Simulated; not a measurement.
# Li8Bi4Ni2, PBE: a self-consistent calculation at fixed positions

Program: an electronic-structure code (development build), plane waves with its own PAW datasets. The cell is a known structure type with other elements put in, at an estimated volume. It was generated, and needn't be a real material.

## Input

Lengths are in Å, energies in eV and positions fractional. Keys for the starting density, mixing and convergence are left out.

```yaml
crystal:
  lattice:
    - [10.27048307, 0.0, 0.0]
    - [-2.56762026, 4.44725069, 0.0]
    - [-2.56762026, 1.48241723, 6.59227173]
  atoms:
    - { symbol: Li, position: [0.3935, 0.213, 0.361], spin: 0.0 }
    - { symbol: Li, position: [0.8935, 0.213, 0.361], spin: 0.0 }
    - { symbol: Li, position: [0.1065, 0.787, 0.639], spin: 0.0 }
    - { symbol: Li, position: [0.6065, 0.787, 0.639], spin: 0.0 }
    - { symbol: Li, position: [0.4635, 0.073, 0.781], spin: 0.0 }
    - { symbol: Li, position: [0.9635, 0.073, 0.781], spin: 0.0 }
    - { symbol: Li, position: [0.0365, 0.927, 0.219], spin: 0.0 }
    - { symbol: Li, position: [0.5365, 0.927, 0.219], spin: 0.0 }
    - { symbol: Bi, position: [0.3175, 0.365, 0.905], spin: 0.0 }
    - { symbol: Bi, position: [0.8175, 0.365, 0.905], spin: 0.0 }
    - { symbol: Bi, position: [0.1825, 0.635, 0.095], spin: 0.0 }
    - { symbol: Bi, position: [0.6825, 0.635, 0.095], spin: 0.0 }
    - { symbol: Ni, position: [0.25, 0.5, 0.5], spin: 2.0 }
    - { symbol: Ni, position: [0.75, 0.5, 0.5], spin: 2.0 }
kpoints:
  mp_grid: { grid: [2, 4, 3], shift: [0.5, 0.5, 0.0] }
magnetization:
  spin_polarized: true
scf:
  occupations: { method: fermi_dirac, width: 0.1472 }
hamiltonian:
  pseudopotentials: { kind: paw }
  xc: pbe
basis:
  ecutwfc: 420
```

## Result

- Free energy: -62904.8047 eV per cell, -4493.2003 eV per atom (its zero depends on the PAW datasets)
- Energy extrapolated to zero smearing: -62904.5992 eV per cell
- Valence electrons: 120
- k-points at the start of the run: 12
- Spin: collinear, with every site's spin moment under 0.01 μB

Electrons near each atom are the smooth valence density's integral over a sphere (radii in Å: Li 1.40, Bi 1.40, Ni 1.38). The spheres may overlap, only waves up to 11 Å⁻¹ are summed, and the values aren't ionic charges.

| Atom | Electrons |
|---|---|
| Li 1 | 2.49 |
| Li 2 | 2.49 |
| Li 3 | 2.49 |
| Li 4 | 2.49 |
| Li 5 | 2.48 |
| Li 6 | 2.48 |
| Li 7 | 2.48 |
| Li 8 | 2.48 |
| Bi 9 | 12.88 |
| Bi 10 | 12.88 |
| Bi 11 | 12.88 |
| Bi 12 | 12.88 |
| Ni 13 | 17.23 |
| Ni 14 | 17.23 |

Long-wave Fourier components of the smooth valence density, as its integral over the cell times exp(-iG·r), in electrons:

| h k l | d, Å | Re | Im |
|---|---|---|---|
| 0 0 1 | 6.592 | 4.03 | 0.00 |
| 2 0 0 | 4.339 | -49.8 | 0.00 |
| 0 1 0 | 4.339 | -49.8 | 0.00 |
| 2 -1 -1 | 4.339 | -49.8 | 0.00 |
| 0 1 1 | 4.056 | 23.0 | 0.00 |
| 2 -1 0 | 4.056 | 23.0 | 0.00 |
| 2 0 -1 | 4.056 | 23.0 | 0.00 |
| 2 0 1 | 3.307 | -2.69 | 0.00 |
| 0 1 -1 | 3.307 | -2.69 | 0.00 |
| 2 -1 -2 | 3.307 | -2.68 | 0.00 |
| 0 0 2 | 3.296 | 32.9 | 0.00 |
| 0 1 2 | 2.955 | -11.2 | 0.00 |
| 2 -1 1 | 2.955 | -11.2 | 0.00 |
| 2 0 -2 | 2.955 | -11.2 | 0.00 |

This state isn't known to be the ground state.
